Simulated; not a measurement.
# Sr2NiN2, PBEsol: a self-consistent calculation at fixed positions

Program: an electronic-structure code (development build), plane waves with its own PAW datasets. The cell is a known structure type with other elements put in, at an estimated volume. It was generated, and needn't be a real material.

## Input

Lengths are in Å, energies in eV and positions fractional. Keys for the starting density, mixing and convergence are left out.

```yaml
crystal:
  lattice:
    - [0.0, 3.86046703, 0.0]
    - [3.86046703, 0.0, 0.0]
    - [1.93023351, 1.93023351, -6.47364924]
  atoms:
    - { symbol: Sr, position: [0.3409, 0.3409, 0.3182] }
    - { symbol: Sr, position: [0.6591, 0.6591, 0.6818] }
    - { symbol: Ni, position: [0.0, 0.0, 0.0] }
    - { symbol: "N", position: [0.1449, 0.1449, 0.7102] }
    - { symbol: "N", position: [0.8551, 0.8551, 0.2898] }
kpoints:
  mp_grid: { grid: [5, 5, 3], shift: [0.5, 0.5, 0.0] }
magnetization:
  spin_polarized: false
scf:
  occupations: { method: fermi_dirac }
  lower_state_search: "off"
hamiltonian:
  pseudopotentials: { kind: paw }
  xc: pbesol
basis:
  ecutwfc: 420
```

## Result

- Free energy: -13548.6684 eV per cell, -2709.7337 eV per atom (its zero depends on the PAW datasets)
- Energy extrapolated to zero smearing: -13548.5864 eV per cell
- Valence electrons: 48
- k-points at the start of the run: 24
- Spin: not polarised

Electrons near each atom are the smooth valence density's integral over a sphere (radii in Å: Sr 1.40, Ni 1.38, N 1.02). The spheres may overlap, only waves up to 11 Å⁻¹ are summed, and the values aren't ionic charges.

| Atom | Electrons |
|---|---|
| Sr 1 | 8.09 |
| Sr 2 | 8.09 |
| Ni 3 | 17.89 |
| N 4 | 4.66 |
| N 5 | 4.66 |

Long-wave Fourier components of the smooth valence density, as its integral over the cell times exp(-iG·r), in electrons:

| h k l | d, Å | Re | Im |
|---|---|---|---|
| 0 0 1 | 6.474 | 7.70 | 0.00 |
| 0 1 0 | 3.700 | 13.4 | 0.00 |
| 0 1 1 | 3.700 | 13.4 | 0.00 |
| 1 0 0 | 3.700 | 13.4 | 0.00 |
| 1 0 1 | 3.700 | 13.4 | 0.00 |
| 0 0 2 | 3.237 | 0.91 | 0.00 |
| 0 1 2 | 2.877 | 15.9 | 0.00 |
| 0 1 -1 | 2.877 | 15.9 | 0.00 |
| 1 0 2 | 2.877 | 15.9 | 0.00 |
| 1 0 -1 | 2.877 | 15.9 | 0.00 |
| 1 1 1 | 2.730 | 27.3 | 0.00 |
| 1 -1 0 | 2.730 | 27.3 | 0.00 |
| 1 1 0 | 2.515 | 7.68 | 0.00 |
| 1 1 2 | 2.515 | 7.68 | 0.00 |

This state isn't known to be the ground state.
